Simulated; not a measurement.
# B, r2SCAN: a self-consistent calculation at fixed positions

Program: an electronic-structure code (development build), plane waves with its own PAW datasets. The system is an isolated atom, molecule or cluster in a periodic box.

## Input

Lengths are in Å, energies in eV and positions fractional. Keys for the starting density, mixing and convergence are left out.

```yaml
crystal:
  lattice:
    - [8.780637, 0.0, 0.0]
    - [0.0, 8.47493, 0.0]
    - [0.0, 0.0, 9.665299]
  atoms:
    - { symbol: B, position: [0.520544, 0.675662, 0.599226] }
kpoints:
  mp_grid: { grid: [1, 1, 1], shift: [0.0, 0.0, 0.0] }
magnetization:
  spin_polarized: false
scf:
  occupations: { method: fermi_dirac }
  lower_state_search: "off"
hamiltonian:
  pseudopotentials: { kind: paw }
  xc: r2scan
basis:
  ecutwfc: 500
```

## Result

- Free energy: -149.7948 eV per cell, -149.7948 eV per atom (its zero depends on the PAW datasets)
- Energy extrapolated to zero smearing: -149.6597 eV per cell
- Valence electrons: 3
- k-points at the start of the run: 1
- Spin: not polarised

Electrons near each atom are the smooth valence density's integral over a sphere (radii in Å: B 1.15). The spheres may overlap, only waves up to 11 Å⁻¹ are summed, and the values aren't ionic charges.

| Atom | Electrons |
|---|---|
| B 1 | 1.86 |

Long-wave Fourier components of the smooth valence density, as its integral over the cell times exp(-iG·r), in electrons:

| h k l | d, Å | Re | Im |
|---|---|---|---|
| 0 0 1 | 9.665 | -2.19 | 1.58 |
| 1 0 0 | 8.781 | -2.63 | 0.34 |
| 0 1 0 | 8.475 | -1.18 | 2.35 |
| 1 0 1 | 6.499 | 1.75 | -1.64 |
| 1 0 -1 | 6.499 | 2.11 | 1.14 |
| 0 1 1 | 6.372 | -0.37 | -2.35 |
| 0 1 -1 | 6.372 | 2.11 | -1.10 |
| 1 1 0 | 6.098 | 0.77 | -2.20 |
| 1 -1 0 | 6.098 | 1.31 | 1.93 |
| 1 1 1 | 5.157 | 0.59 | 2.03 |
| 1 1 -1 | 5.157 | -1.73 | 1.21 |
| 1 -1 1 | 5.157 | -1.99 | -0.73 |
| 1 -1 -1 | 5.157 | 0.06 | -2.11 |
| 0 0 2 | 4.833 | 0.64 | -1.91 |

This state isn't known to be the ground state.
